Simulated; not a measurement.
# Ba2FeMoO6, r2SCAN: a self-consistent calculation at fixed positions

Program: an electronic-structure code (development build), plane waves with its own PAW datasets. The cell is strained, with displaced atoms. It was generated, and needn't be a real material.

## Input

Lengths are in Å, energies in eV and positions fractional. Keys for the starting density, mixing and convergence are left out.

```yaml
crystal:
  lattice:
    - [-0.081785, 3.965566, 4.046256]
    - [3.823108, 0.01418, 3.950292]
    - [4.016012, 4.062506, -0.178724]
  atoms:
    - { symbol: Ba, position: [0.213458, 0.239268, 0.275844] }
    - { symbol: Ba, position: [0.774754, 0.756912, 0.708126] }
    - { symbol: Fe, position: [0.498723, 0.508728, 0.48932] }
    - { symbol: Mo, position: [0.966933, 0.003195, 0.996645] }
    - { symbol: O, position: [0.744118, 0.282097, 0.21868] }
    - { symbol: O, position: [0.249356, 0.770322, 0.23354] }
    - { symbol: O, position: [0.237351, 0.782143, 0.724338] }
    - { symbol: O, position: [0.75826, 0.25724, 0.721763] }
    - { symbol: O, position: [0.217878, 0.208725, 0.80469] }
    - { symbol: O, position: [0.741645, 0.757556, 0.265939] }
kpoints:
  mp_grid: { grid: [4, 4, 4], shift: [0.5, 0.0, 0.5] }
magnetization:
  spin_polarized: false
scf:
  occupations: { method: fermi_dirac, width: 0.0989 }
  lower_state_search: "off"
hamiltonian:
  pseudopotentials: { kind: paw }
  xc: r2scan
basis:
  ecutwfc: 500
```

## Result

- Free energy: -24801.3102 eV per cell, -2480.1310 eV per atom (its zero depends on the PAW datasets)
- Energy extrapolated to zero smearing: -24801.3024 eV per cell
- Valence electrons: 86
- k-points at the start of the run: 32
- Spin: not polarised

Electrons near each atom are the smooth valence density's integral over a sphere (radii in Å: Ba 1.40, Fe 1.40, Mo 1.40, O 0.95). The spheres may overlap, only waves up to 11 Å⁻¹ are summed, and the values aren't ionic charges.

| Atom | Electrons |
|---|---|
| Ba 1 | 7.45 |
| Ba 2 | 7.43 |
| Fe 3 | 15.98 |
| Mo 4 | 13.38 |
| O 5 | 5.73 |
| O 6 | 5.70 |
| O 7 | 5.74 |
| O 8 | 5.76 |
| O 9 | 5.74 |
| O 10 | 5.75 |

Long-wave Fourier components of the smooth valence density, as its integral over the cell times exp(-iG·r), in electrons:

| h k l | d, Å | Re | Im |
|---|---|---|---|
| 0 0 1 | 4.818 | -4.68 | -1.17 |
| 1 0 0 | 4.666 | 0.26 | 2.12 |
| 1 1 1 | 4.543 | -3.32 | 1.72 |
| 0 1 0 | 4.519 | -0.50 | 0.69 |
| 1 1 0 | 4.080 | 22.8 | -4.36 |
| 1 0 1 | 4.005 | 21.6 | 2.44 |
| 0 1 1 | 3.953 | 22.2 | -0.88 |
| 1 0 -1 | 2.940 | 16.1 | -2.79 |
| 0 1 -1 | 2.886 | 15.8 | -5.94 |
| 1 1 2 | 2.852 | 15.3 | -1.70 |
| 2 1 1 | 2.831 | 14.8 | 3.53 |
| 1 -1 0 | 2.776 | 15.0 | -0.16 |
| 1 2 1 | 2.747 | 15.0 | 1.48 |
| 1 1 -1 | 2.517 | -4.41 | 0.89 |

This state isn't known to be the ground state.
